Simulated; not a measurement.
# CoAs, a composed functional: a self-consistent calculation at fixed positions

Program: an electronic-structure code (development build), plane waves with its own PAW datasets. The cell is a known structure type with other elements put in, at an estimated volume. It was generated, and needn't be a real material.

## Input

Lengths are in Å, energies in eV and positions fractional. Keys for the starting density, mixing and convergence are left out.

```yaml
crystal:
  lattice:
    - [0.0, 2.757919, 2.757919]
    - [2.757919, 0.0, 2.757919]
    - [2.757919, 2.757919, 0.0]
  atoms:
    - { symbol: Co, position: [0.0, 0.0, 0.0], spin: 3.0 }
    - { symbol: As, position: [0.25, 0.25, 0.25], spin: 0.0 }
kpoints:
  mp_grid: { grid: [6, 6, 6], shift: [0, 0, 0] }
magnetization:
  spin_polarized: true
scf:
  occupations: { method: fermi_dirac }
hamiltonian:
  pseudopotentials: { kind: paw }
  xc:
    exchange: pbe
    correlation: pbe
    exx: [{ coeff: 0.161, omega: 0.862 }, { coeff: 0.126 }]
basis:
  ecutwfc: 420
```

## Result

- Free energy: -9981.1050 eV per cell, -4990.5525 eV per atom (its zero depends on the PAW datasets)
- Energy extrapolated to zero smearing: -9981.0946 eV per cell
- Valence electrons: 32
- k-points at the start of the run: 16
- Spin: collinear
- Total spin moment of the cell: about -1.9 μB

Electrons near each atom are the smooth valence density's integral over a sphere (radii in Å: Co 1.39, As 1.40). The spheres may overlap, only waves up to 11 Å⁻¹ are summed, and the values aren't ionic charges. The spin moments are the program's own, from other spheres that don't overlap.

| Atom | Electrons | Spin moment, μB |
|---|---|---|
| Co 1 | 16.51 | -1.97 |
| As 2 | 14.16 | 0.15 |

Long-wave Fourier components of the smooth valence density, as the integral over the cell of the density times exp(-iG·r), in electrons:

| h k l | d, Å | Re | Im |
|---|---|---|---|
| 0 1 0 | 3.185 | 12.9 | -10.4 |
| 1 0 0 | 3.185 | 12.9 | -10.4 |
| 0 0 1 | 3.185 | 12.9 | -10.4 |
| 1 1 1 | 3.185 | 12.9 | 10.4 |
| 0 1 1 | 2.758 | 2.52 | 0.00 |
| 1 0 1 | 2.758 | 2.52 | 0.00 |
| 1 1 0 | 2.758 | 2.52 | 0.00 |
| 1 -1 0 | 1.950 | 16.3 | 0.00 |
| 0 1 -1 | 1.950 | 16.3 | 0.00 |
| 1 0 -1 | 1.950 | 16.3 | 0.00 |
| 1 2 1 | 1.950 | 16.3 | 0.00 |
| 2 1 1 | 1.950 | 16.3 | 0.00 |
| 1 1 2 | 1.950 | 16.3 | 0.00 |
| 0 2 1 | 1.663 | 8.00 | 5.75 |

This state isn't known to be the ground state.
